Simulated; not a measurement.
# FeZr3O12Ba4, PBEsol: a self-consistent calculation at fixed positions

Program: an electronic-structure code (development build), plane waves with its own PAW datasets. The cell is a crystal's, with a point defect. It was generated, and needn't be a real material.

## Input

Lengths are in Å, energies in eV and positions fractional. Keys for the starting density, mixing and convergence are left out.

```yaml
crystal:
  lattice:
    - [4.2382601, 4.2382601, 0.0]
    - [-4.2382601, 4.2382601, 0.0]
    - [0.0, 0.0, 8.47652019]
  atoms:
    - { symbol: Fe, position: [0.0, 0.0, 0.0], spin: 4.0 }
    - { symbol: Zr, position: [0.0, 0.0, 0.5] }
    - { symbol: Zr, position: [0.5, 0.5, 0.0] }
    - { symbol: Zr, position: [0.5, 0.5, 0.5] }
    - { symbol: O, position: [0.251265426, 0.748734574, 0.0] }
    - { symbol: O, position: [0.25, 0.75, 0.5] }
    - { symbol: O, position: [0.748734574, 0.251265426, 0.0] }
    - { symbol: O, position: [0.75, 0.25, 0.5] }
    - { symbol: O, position: [0.251265426, 0.251265426, 0.0] }
    - { symbol: O, position: [0.25, 0.25, 0.5] }
    - { symbol: O, position: [0.748734574, 0.748734574, 0.0] }
    - { symbol: O, position: [0.75, 0.75, 0.5] }
    - { symbol: O, position: [0.0, 0.0, 0.251265426] }
    - { symbol: O, position: [0.0, 0.0, 0.748734574] }
    - { symbol: O, position: [0.5, 0.5, 0.25] }
    - { symbol: O, position: [0.5, 0.5, 0.75] }
    - { symbol: Ba, position: [0.5, 0.0, 0.25] }
    - { symbol: Ba, position: [0.5, 0.0, 0.75] }
    - { symbol: Ba, position: [0.0, 0.5, 0.25] }
    - { symbol: Ba, position: [0.0, 0.5, 0.75] }
kpoints:
  mp_grid: { grid: [3, 3, 2], shift: [0.5, 0.5, 0.5] }
magnetization:
  spin_polarized: true
scf:
  occupations: { method: gaussian, width: 0.0313 }
hamiltonian:
  pseudopotentials: { kind: paw }
  xc: pbesol
basis:
  ecutwfc: 420
total_charge: -2
```

## Result

- Free energy: -47022.4605 eV per cell, -2351.1230 eV per atom (its zero depends on the PAW datasets)
- Energy extrapolated to zero smearing: -47022.4579 eV per cell
- Valence electrons: 166
- k-points at the start of the run: 3
- Spin: collinear
- Total spin moment of the cell: about 4.0 μB

Electrons near each atom are the smooth valence density's integral over a sphere (radii in Å: Fe 1.40, Zr 1.40, O 0.95, Ba 1.40). The spheres may overlap, only waves up to 11 Å⁻¹ are summed, and the values aren't ionic charges. The spin moments are the program's own, from other spheres that don't overlap.

| Atom | Electrons | Spin moment, μB |
|---|---|---|
| Fe 1 | 15.47 | 3.48 |
| Zr 2 | 10.49 | -0.02 |
| Zr 3 | 10.51 | 0.00 |
| Zr 4 | 10.47 | -0.04 |
| O 5 | 5.64 | 0.08 |
| O 6 | 5.70 | 0.00 |
| O 7 | 5.64 | 0.08 |
| O 8 | 5.70 | 0.00 |
| O 9 | 5.64 | 0.08 |
| O 10 | 5.70 | 0.00 |
| O 11 | 5.64 | 0.08 |
| O 12 | 5.70 | 0.00 |
| O 13 | 5.64 | 0.06 |
| O 14 | 5.64 | 0.06 |
| O 15 | 5.70 | 0.00 |
| O 16 | 5.70 | 0.00 |
| Ba 17 | 7.39 | 0.00 |
| Ba 18 | 7.39 | 0.00 |
| Ba 19 | 7.39 | 0.00 |
| Ba 20 | 7.39 | 0.00 |

Long-wave Fourier components of the smooth valence density, as its integral over the cell times exp(-iG·r), in electrons:

| h k l | d, Å | Re | Im |
|---|---|---|---|
| 0 0 1 | 8.476 | 4.54 | 0.00 |
| 0 1 0 | 5.994 | 4.65 | 0.00 |
| 1 0 0 | 5.994 | 4.65 | 0.00 |
| 0 1 1 | 4.894 | 4.69 | 0.00 |
| 0 1 -1 | 4.894 | 4.69 | 0.00 |
| 1 0 1 | 4.894 | 4.69 | 0.00 |
| 1 0 -1 | 4.894 | 4.69 | 0.00 |
| 1 1 0 | 4.238 | 36.2 | 0.00 |
| 1 -1 0 | 4.238 | 36.2 | 0.00 |
| 0 0 2 | 4.238 | 36.2 | 0.00 |
| 1 1 1 | 3.791 | 5.15 | 0.00 |
| 1 1 -1 | 3.791 | 5.15 | 0.00 |
| 1 -1 1 | 3.791 | 5.15 | 0.00 |
| 1 -1 -1 | 3.791 | 5.15 | 0.00 |

This state isn't known to be the ground state.
